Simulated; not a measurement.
# HoSi2Fe2, r2SCAN: a self-consistent calculation at fixed positions

Program: an electronic-structure code (development build), plane waves with its own PAW datasets. The cell is a slab in vacuum. It was generated, and needn't be a real material.

## Input

Lengths are in Å, energies in eV and positions fractional. Keys for the starting density, mixing and convergence are left out.

```yaml
crystal:
  lattice:
    - [3.940582, 0.0, 0.0]
    - [1.8348, 5.671388, 0.0]
    - [0.0, 0.0, 19.80557003]
  atoms:
    - { symbol: Ho, position: [0.972925, 0.007724, 0.4291722] }
    - { symbol: Si, position: [0.312718, 0.36293, 0.49092383] }
    - { symbol: Si, position: [0.520832, 0.922969, 0.54776123] }
    - { symbol: Fe, position: [0.126401, 0.698023, 0.5708278] }
    - { symbol: Fe, position: [0.668798, 0.595611, 0.4774961] }
kpoints:
  mp_grid: { grid: [5, 3, 1], shift: [0.5, 0.5, 0.0] }
magnetization:
  spin_polarized: false
scf:
  occupations: { method: methfessel_paxton, width: 0.0326 }
hamiltonian:
  pseudopotentials: { kind: paw }
  xc: r2scan
efield:
  axis: 3
  dipole_correction: true
basis:
  ecutwfc: 500
```

## Result

- Free energy: -21572.1133 eV per cell, -4314.4227 eV per atom (its zero depends on the PAW datasets)
- Energy extrapolated to zero smearing: -21572.1113 eV per cell
- Valence electrons: 61
- k-points at the start of the run: 8
- Spin: not polarised

Electrons near each atom are the smooth valence density's integral over a sphere (radii in Å: Ho 1.40, Si 1.40, Fe 1.40). The spheres may overlap, only waves up to 11 Å⁻¹ are summed, and the values aren't ionic charges.

| Atom | Electrons |
|---|---|
| Ho 1 | 18.82 |
| Si 2 | 3.33 |
| Si 3 | 3.34 |
| Fe 4 | 15.44 |
| Fe 5 | 15.66 |

Long-wave Fourier components of the smooth valence density, as its integral over the cell times exp(-iG·r), in electrons:

| h k l | d, Å | Re | Im |
|---|---|---|---|
| 0 0 1 | 19.806 | -56.3 | -3.35 |
| 0 0 2 | 9.903 | 43.7 | 6.14 |
| 0 0 3 | 6.602 | -26.6 | -8.06 |
| 0 1 0 | 5.671 | 2.00 | 20.1 |
| 0 1 1 | 5.452 | -6.17 | -25.5 |
| 0 1 -1 | 5.452 | 4.76 | -11.7 |
| 0 0 4 | 4.951 | 8.96 | 9.09 |
| 0 1 2 | 4.921 | 6.71 | 26.5 |
| 0 1 -2 | 4.921 | -12.3 | 2.55 |
| 0 1 3 | 4.302 | -3.68 | -22.6 |
| 0 1 -3 | 4.302 | 18.4 | 4.90 |
| 0 0 5 | 3.961 | 5.50 | -9.36 |
| 1 0 0 | 3.749 | 15.3 | 3.37 |
| 0 1 4 | 3.730 | -1.88 | 14.8 |

This state isn't known to be the ground state.
